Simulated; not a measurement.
# AsPdGe3, a composed functional: a self-consistent calculation at fixed positions

Program: an electronic-structure code (development build), plane waves with its own PAW datasets. The cell is a known structure type with other elements put in, then strained and with its atoms displaced. It was generated, and needn't be a real material.

## Input

Lengths are in Å, energies in eV and positions fractional. Keys for the starting density, mixing and convergence are left out.

```yaml
crystal:
  lattice:
    - [-0.043838, 4.289793, 0.006821]
    - [4.518966, -0.043838, -0.007345]
    - [2.246175, 2.114981, -5.074445]
  atoms:
    - { symbol: As, position: [0.952371, 0.963521, 0.017714] }
    - { symbol: Pd, position: [0.606649, 0.69932, 0.695895] }
    - { symbol: Ge, position: [0.730762, 0.236295, 0.512797] }
    - { symbol: Ge, position: [0.221919, 0.722977, 0.541781] }
    - { symbol: Ge, position: [0.423004, 0.422054, 0.177625] }
kpoints:
  mp_grid: { grid: [5, 5, 4], shift: [0.5, 0.5, 0.0] }
magnetization:
  spin_polarized: false
scf:
  occupations: { method: cold, width: 0.2303 }
  lower_state_search: "off"
hamiltonian:
  pseudopotentials: { kind: paw }
  xc: { exchange: r2scan, correlation: pbe }
basis:
  ecutwfc: 500
```

## Result

- Free energy: -24753.0583 eV per cell, -4950.6117 eV per atom (its zero depends on the PAW datasets)
- Energy extrapolated to zero smearing: -24753.0632 eV per cell
- Valence electrons: 75
- k-points at the start of the run: 51
- Spin: not polarised

Electrons near each atom are the smooth valence density's integral over a sphere (radii in Å: As 1.40, Pd 1.40, Ge 1.40). The spheres may overlap, only waves up to 11 Å⁻¹ are summed, and the values aren't ionic charges.

| Atom | Electrons |
|---|---|
| As 1 | 13.63 |
| Pd 2 | 17.86 |
| Ge 3 | 13.03 |
| Ge 4 | 13.15 |
| Ge 5 | 12.78 |

Long-wave Fourier components of the smooth valence density, as its integral over the cell times exp(-iG·r), in electrons:

| h k l | d, Å | Re | Im |
|---|---|---|---|
| 0 0 1 | 5.074 | -10.6 | 6.28 |
| 0 1 1 | 4.133 | -9.55 | -0.64 |
| 0 1 0 | 4.123 | -3.67 | 10.7 |
| 1 0 0 | 3.955 | -8.89 | 7.02 |
| 1 0 1 | 3.946 | -0.52 | -4.49 |
| 1 -1 0 | 3.142 | 10.5 | 6.92 |
| 1 1 1 | 3.080 | 11.5 | 0.57 |
| 0 1 2 | 2.712 | 22.3 | 2.64 |
| 0 1 -1 | 2.704 | 22.0 | -5.55 |
| 1 -1 -1 | 2.677 | 33.2 | 2.86 |
| 1 -1 1 | 2.666 | 22.2 | -4.82 |
| 1 0 -1 | 2.660 | 15.5 | -0.39 |
| 1 0 2 | 2.652 | 18.5 | 10.2 |
| 1 1 0 | 2.633 | 26.3 | 7.02 |

This state isn't known to be the ground state.
